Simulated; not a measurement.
# Te8Pt2Ag2, PBE: a self-consistent calculation at fixed positions

Program: an electronic-structure code (development build), plane waves with its own PAW datasets. The cell is a known structure type with other elements put in, then strained and with its atoms displaced. It was generated, and needn't be a real material.

## Input

Lengths are in Å, energies in eV and positions fractional. Keys for the starting density, mixing and convergence are left out.

```yaml
crystal:
  lattice:
    - [-2.780879, 0.079272, 8.207398]
    - [-0.032787, 4.551887, 0.030738]
    - [-9.068953, 0.065428, -0.362001]
  atoms:
    - { symbol: Te, position: [0.016, 0.017414, 0.686734] }
    - { symbol: Te, position: [0.485843, 0.036018, 0.796518] }
    - { symbol: Te, position: [0.988767, 0.980154, 0.312049] }
    - { symbol: Te, position: [0.515886, 0.989419, 0.211865] }
    - { symbol: Pt, position: [0.986996, 0.974626, 0.009982] }
    - { symbol: Pt, position: [0.501115, 0.004908, 0.475521] }
    - { symbol: Ag, position: [0.240969, 0.454773, 0.248223] }
    - { symbol: Ag, position: [0.738448, 0.52235, 0.758316] }
    - { symbol: Te, position: [0.232872, 0.429113, 0.961151] }
    - { symbol: Te, position: [0.243968, 0.465327, 0.565381] }
    - { symbol: Te, position: [0.762126, 0.597384, 0.072926] }
    - { symbol: Te, position: [0.691757, 0.587295, 0.474121] }
kpoints:
  mp_grid: { grid: [2, 4, 2], shift: [0.0, 0.0, 0.0] }
magnetization:
  spin_polarized: false
scf:
  occupations: { method: fermi_dirac, width: 0.0119 }
  lower_state_search: "off"
hamiltonian:
  pseudopotentials: { kind: paw }
  xc: pbe
basis:
  ecutwfc: 420
```

## Result

- Free energy: -96066.5800 eV per cell, -8005.5483 eV per atom (its zero depends on the PAW datasets)
- Energy extrapolated to zero smearing: -96066.5771 eV per cell
- Valence electrons: 202
- k-points at the start of the run: 12
- Spin: not polarised

Electrons near each atom are the smooth valence density's integral over a sphere (radii in Å: Te 1.40, Pt 1.40, Ag 1.40). The spheres may overlap, only waves up to 11 Å⁻¹ are summed, and the values aren't ionic charges.

| Atom | Electrons |
|---|---|
| Te 1 | 13.99 |
| Te 2 | 13.99 |
| Te 3 | 13.96 |
| Te 4 | 14.22 |
| Pt 5 | 16.86 |
| Pt 6 | 17.12 |
| Ag 7 | 18.00 |
| Ag 8 | 17.95 |
| Te 9 | 14.00 |
| Te 10 | 13.97 |
| Te 11 | 14.07 |
| Te 12 | 14.06 |

Long-wave Fourier components of the smooth valence density, as its integral over the cell times exp(-iG·r), in electrons:

| h k l | d, Å | Re | Im |
|---|---|---|---|
| 0 0 1 | 8.705 | -2.78 | -3.38 |
| 1 0 0 | 8.311 | -2.30 | 0.27 |
| 1 0 1 | 7.096 | 8.56 | 1.21 |
| 1 0 -1 | 5.308 | 31.6 | 0.79 |
| 0 1 0 | 4.551 | 2.87 | 3.37 |
| 1 0 2 | 4.401 | 3.00 | -8.60 |
| 0 0 2 | 4.353 | -3.81 | -4.07 |
| 2 0 1 | 4.246 | -5.54 | 6.35 |
| 2 0 0 | 4.156 | -0.19 | -12.2 |
| 0 1 1 | 4.049 | 3.29 | -5.55 |
| 0 1 -1 | 4.018 | -7.87 | 4.47 |
| 1 1 0 | 4.016 | -24.9 | 5.41 |
| 1 -1 0 | 3.968 | 27.7 | 1.68 |
| 1 1 1 | 3.866 | 23.2 | 11.3 |

This state isn't known to be the ground state.
